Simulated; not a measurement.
# TiNaS2LuN2, r2SCAN +U: a self-consistent calculation at fixed positions

Program: an electronic-structure code (development build), plane waves with its own PAW datasets. The cell is a stack of two films. It was generated, and needn't be a real material.

## Input

Lengths are in Å, energies in eV and positions fractional. Keys for the starting density, mixing and convergence are left out.

```yaml
crystal:
  lattice:
    - [3.632479, 0.00806, 0.009341]
    - [1.809259, -3.147887, 0.007725]
    - [0.026205, -0.009893, 10.108476]
  atoms:
    - { symbol: Ti, position: [0.370569, 0.038285, 0.2144], spin: -3.0 }
    - { symbol: Na, position: [0.732233, 0.341643, 0.514487] }
    - { symbol: S, position: [0.694953, 0.358628, 0.103667] }
    - { symbol: S, position: [0.037039, 0.685681, 0.327799] }
    - { symbol: Lu, position: [0.2648, 0.995193, 0.81875] }
    - { symbol: "N", position: [0.547868, 0.350143, 0.737007] }
    - { symbol: "N", position: [0.913923, 0.672057, 0.893302] }
kpoints:
  mp_grid: { grid: [6, 6, 2], shift: [0.0, 0.0, 0.5] }
magnetization:
  spin_polarized: true
scf:
  occupations: { method: fermi_dirac }
  lower_state_search: "off"
hamiltonian:
  pseudopotentials: { kind: paw }
  xc: r2scan
  hubbard: { projectors: atomic, sites: [{ species: Ti, l: d, u_eff: 6.43 }] }
basis:
  ecutwfc: 500
```

## Result

- Free energy: -21316.1950 eV per cell, -3045.1707 eV per atom (its zero depends on the PAW datasets)
- Valence electrons: 68
- Spin: collinear
- Total spin moment of the cell: about -3.6 μB

Electrons near each atom are the smooth valence density's integral over a sphere (radii in Å: Ti 1.40, Na 1.40, S 1.32, Lu 1.40, N 1.02). The spheres may overlap, only waves up to 11 Å⁻¹ are summed, and the values aren't ionic charges. The spin moments are the program's own, from other spheres that don't overlap.

| Atom | Electrons | Spin moment, μB |
|---|---|---|
| Ti 1 | 11.24 | -0.88 |
| Na 2 | 8.34 | -0.01 |
| S 3 | 5.55 | 0.03 |
| S 4 | 5.64 | 0.05 |
| Lu 5 | 23.25 | -0.09 |
| N 6 | 4.73 | -0.81 |
| N 7 | 4.63 | -1.29 |

Eigenvalues of the Hubbard occupation matrices (spin up; spin down):

- Ti 1 3d: 0.10 0.12 0.12 0.46 0.47; 0.13 0.13 0.57 0.61 0.95

Long-wave Fourier components of the smooth valence density, as its integral over the cell times exp(-iG·r), in electrons:

| h k l | d, Å | Re | Im |
|---|---|---|---|
| 0 0 1 | 10.108 | 9.20 | 11.0 |
| 0 0 2 | 5.054 | -19.8 | 13.6 |
| 0 0 3 | 3.369 | -27.9 | -0.02 |
| 1 0 0 | 3.153 | -6.18 | -11.3 |
| 0 1 0 | 3.152 | 14.5 | -6.33 |
| 1 1 0 | 3.141 | 0.74 | -18.7 |
| 1 0 1 | 3.013 | 8.14 | -11.3 |
| 0 1 1 | 3.011 | 10.7 | 12.4 |
| 0 1 -1 | 3.007 | 10.3 | -2.16 |
| 1 0 -1 | 3.007 | -9.12 | -11.5 |
| 1 1 1 | 3.004 | 2.60 | -0.49 |
| 1 1 -1 | 2.995 | -18.6 | -11.3 |
| 1 0 2 | 2.680 | 18.8 | 27.7 |
| 0 1 2 | 2.677 | -26.4 | 7.01 |

This state isn't known to be the ground state.
